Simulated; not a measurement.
# Se2, r2SCAN: a self-consistent calculation at fixed positions

Program: an electronic-structure code (development build), plane waves with its own PAW datasets. The system is an isolated atom, molecule or cluster in a periodic box.

## Input

Lengths are in Å, energies in eV and positions fractional. Keys for the starting density, mixing and convergence are left out.

```yaml
crystal:
  lattice:
    - [12.942425, 0.0, 0.0]
    - [0.0, 13.131808, 0.0]
    - [0.0, 0.0, 11.89244]
  atoms:
    - { symbol: Se, position: [0.612051, 0.260226, 0.071304] }
    - { symbol: Se, position: [0.714547, 0.403933, 0.050051] }
kpoints:
  mp_grid: { grid: [1, 1, 1], shift: [0.0, 0.0, 0.0] }
magnetization:
  spin_polarized: false
scf:
  occupations: { method: methfessel_paxton, width: 0.0117 }
  lower_state_search: "off"
hamiltonian:
  pseudopotentials: { kind: paw }
  xc: r2scan
basis:
  ecutwfc: 500
```

## Result

- Free energy: -10954.0824 eV per cell, -5477.0412 eV per atom (its zero depends on the PAW datasets)
- Energy extrapolated to zero smearing: -10954.0807 eV per cell
- Valence electrons: 32
- k-points at the start of the run: 1
- Spin: not polarised

Electrons near each atom are the smooth valence density's integral over a sphere (radii in Å: Se 1.40). The spheres may overlap, only waves up to 11 Å⁻¹ are summed, and the values aren't ionic charges.

| Atom | Electrons |
|---|---|
| Se 1 | 14.74 |
| Se 2 | 14.74 |

Long-wave Fourier components of the smooth valence density, as its integral over the cell times exp(-iG·r), in electrons:

| h k l | d, Å | Re | Im |
|---|---|---|---|
| 0 1 0 | 13.132 | -13.9 | -24.5 |
| 1 0 0 | 12.942 | -15.3 | 25.3 |
| 0 0 1 | 11.892 | 28.7 | -11.5 |
| 1 1 0 | 9.218 | 21.9 | 0.64 |
| 1 -1 0 | 9.218 | -14.7 | -26.3 |
| 0 1 1 | 8.815 | -21.9 | -17.5 |
| 0 1 -1 | 8.815 | -3.53 | -26.1 |
| 1 0 1 | 8.757 | -4.76 | 28.9 |
| 1 0 -1 | 8.757 | -22.4 | 16.8 |
| 1 1 1 | 7.286 | 21.2 | -7.78 |
| 1 1 -1 | 7.286 | 18.2 | 7.91 |
| 1 -1 1 | 7.286 | -22.5 | -18.2 |
| 1 -1 -1 | 7.286 | -3.79 | -29.2 |
| 0 2 0 | 6.566 | -9.29 | 15.5 |

This state isn't known to be the ground state.
